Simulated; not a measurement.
# Nd2Cu2O2S2, PBE: a self-consistent calculation at fixed positions

Program: an electronic-structure code (development build), plane waves with its own PAW datasets. The cell is strained, with displaced atoms. It was generated, and needn't be a real material.

## Input

Lengths are in Å, energies in eV and positions fractional. Keys for the starting density, mixing and convergence are left out.

```yaml
crystal:
  lattice:
    - [3.895448, 0.028027, -0.009997]
    - [0.028027, 3.941361, 0.009979]
    - [-0.021497, 0.021458, 8.447406]
  atoms:
    - { symbol: Nd, position: [0.231618, 0.231425, 0.13776] }
    - { symbol: Nd, position: [0.74104, 0.778481, 0.861088] }
    - { symbol: Cu, position: [0.234593, 0.72781, 0.504215] }
    - { symbol: Cu, position: [0.742305, 0.238771, 0.497655] }
    - { symbol: O, position: [0.27246, 0.752618, 0.011627] }
    - { symbol: O, position: [0.763244, 0.251255, 0.004694] }
    - { symbol: S, position: [0.260251, 0.271335, 0.650841] }
    - { symbol: S, position: [0.758695, 0.732928, 0.343551] }
kpoints:
  mp_grid: { grid: [5, 5, 2], shift: [0.0, 0.0, 0.5] }
magnetization:
  spin_polarized: true
scf:
  occupations: { method: gaussian, width: 0.0531 }
hamiltonian:
  pseudopotentials: { kind: paw }
  xc: pbe
basis:
  ecutwfc: 420
```

## Result

- Free energy: -30861.4211 eV per cell, -3857.6776 eV per atom (its zero depends on the PAW datasets)
- Energy extrapolated to zero smearing: -30861.4211 eV per cell
- Valence electrons: 90
- k-points at the start of the run: 25
- Spin: collinear
- Total spin moment of the cell: about 6.0 μB

Electrons near each atom are the smooth valence density's integral over a sphere (radii in Å: Nd 1.40, Cu 1.40, O 0.95, S 1.32). The spheres may overlap, only waves up to 11 Å⁻¹ are summed, and the values aren't ionic charges. The spin moments are the program's own, from other spheres that don't overlap.

| Atom | Electrons | Spin moment, μB |
|---|---|---|
| Nd 1 | 11.76 | 2.80 |
| Nd 2 | 11.64 | 2.91 |
| Cu 3 | 18.82 | -0.03 |
| Cu 4 | 18.77 | -0.03 |
| O 5 | 5.75 | -0.04 |
| O 6 | 5.75 | -0.04 |
| S 7 | 5.53 | -0.02 |
| S 8 | 5.47 | -0.03 |

Long-wave Fourier components of the smooth valence density, as its integral over the cell times exp(-iG·r), in electrons:

| h k l | d, Å | Re | Im |
|---|---|---|---|
| 0 0 1 | 8.447 | -15.0 | -0.45 |
| 0 0 2 | 4.224 | 37.4 | -1.62 |
| 0 1 0 | 3.941 | 0.59 | -0.18 |
| 1 0 0 | 3.895 | 0.95 | 0.14 |
| 0 1 1 | 3.579 | -3.75 | 0.34 |
| 0 1 -1 | 3.564 | 9.93 | -0.13 |
| 1 0 -1 | 3.544 | 5.32 | 1.33 |
| 1 0 1 | 3.530 | -6.71 | -1.22 |
| 0 1 2 | 2.889 | -16.3 | 0.17 |
| 0 1 -2 | 2.874 | 14.1 | -0.96 |
| 1 0 -2 | 2.871 | 18.7 | 0.69 |
| 1 0 2 | 2.856 | -17.8 | -0.91 |
| 0 0 3 | 2.816 | -25.6 | -0.69 |
| 1 1 0 | 2.790 | 19.9 | 3.63 |

This state isn't known to be the ground state. An open f shell has many self-consistent states, and a run often ends in a higher one.
